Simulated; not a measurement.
# Nd2Ni2Si4, r2SCAN: a self-consistent calculation at fixed positions

Program: an electronic-structure code (development build), plane waves with its own PAW datasets. The cell is a known structure type with other elements put in, at an estimated volume. It was generated, and needn't be a real material.

## Input

Lengths are in Å, energies in eV and positions fractional. Keys for the starting density, mixing and convergence are left out.

```yaml
crystal:
  lattice:
    - [4.08010738, 0.0, 0.0]
    - [2.04005369, -8.48606422, 0.0]
    - [0.0, 0.0, -4.00214364]
  atoms:
    - { symbol: Nd, position: [0.1028, 0.7944, 0.75], spin: 3.0 }
    - { symbol: Nd, position: [0.8972, 0.2056, 0.25], spin: -3.0 }
    - { symbol: Ni, position: [0.7527, 0.4946, 0.75], spin: 2.0 }
    - { symbol: Ni, position: [0.2473, 0.5054, 0.25], spin: -2.0 }
    - { symbol: Si, position: [0.4614, 0.0772, 0.75] }
    - { symbol: Si, position: [0.5386, 0.9228, 0.25] }
    - { symbol: Si, position: [0.3232, 0.3536, 0.75] }
    - { symbol: Si, position: [0.6768, 0.6464, 0.25] }
kpoints:
  mp_grid: { grid: [5, 2, 5], shift: [0.0, 0.5, 0.5] }
magnetization:
  spin_polarized: true
scf:
  occupations: { method: cold, width: 0.0601 }
hamiltonian:
  pseudopotentials: { kind: paw }
  xc: r2scan
basis:
  ecutwfc: 500
```

## Result

- Free energy: -28943.4428 eV per cell, -3617.9303 eV per atom (its zero depends on the PAW datasets)
- Energy extrapolated to zero smearing: -28943.4427 eV per cell
- Valence electrons: 80
- k-points at the start of the run: 25 (the crystal's symmetry wasn't imposed)
- Spin: collinear
- Total spin moment of the cell: about 0.3 μB

Electrons near each atom are the smooth valence density's integral over a sphere (radii in Å: Nd 1.40, Ni 1.38, Si 1.40). The spheres may overlap, only waves up to 11 Å⁻¹ are summed, and the values aren't ionic charges. The spin moments are the program's own, from other spheres that don't overlap.

| Atom | Electrons | Spin moment, μB |
|---|---|---|
| Nd 1 | 11.58 | 3.12 |
| Nd 2 | 11.57 | -3.08 |
| Ni 3 | 17.81 | 0.14 |
| Ni 4 | 17.81 | 0.08 |
| Si 5 | 3.61 | 0.01 |
| Si 6 | 3.61 | -0.01 |
| Si 7 | 3.64 | 0.02 |
| Si 8 | 3.64 | 0.00 |

Long-wave Fourier components of the smooth valence density, as its integral over the cell times exp(-iG·r), in electrons:

| h k l | d, Å | Re | Im |
|---|---|---|---|
| 0 1 0 | 8.486 | -25.8 | 0.00 |
| 0 2 0 | 4.243 | 16.6 | 0.00 |
| 1 0 0 | 3.967 | 9.01 | 0.00 |
| 1 1 0 | 3.967 | 9.01 | 0.00 |
| 0 1 1 | 3.620 | -10.2 | 0.00 |
| 0 1 -1 | 3.620 | 10.2 | 0.00 |
| 1 2 0 | 3.309 | -6.00 | 0.00 |
| 1 -1 0 | 3.309 | -5.99 | 0.00 |
| 0 2 1 | 2.911 | -8.67 | 0.00 |
| 0 2 -1 | 2.911 | 8.67 | 0.00 |
| 0 3 0 | 2.829 | -33.3 | 0.00 |
| 1 0 1 | 2.817 | -17.3 | 0.00 |
| 1 0 -1 | 2.817 | 17.3 | -0.01 |
| 1 1 1 | 2.817 | 17.3 | 0.00 |

This state isn't known to be the ground state. An open f shell has many self-consistent states, and a run often ends in a higher one.
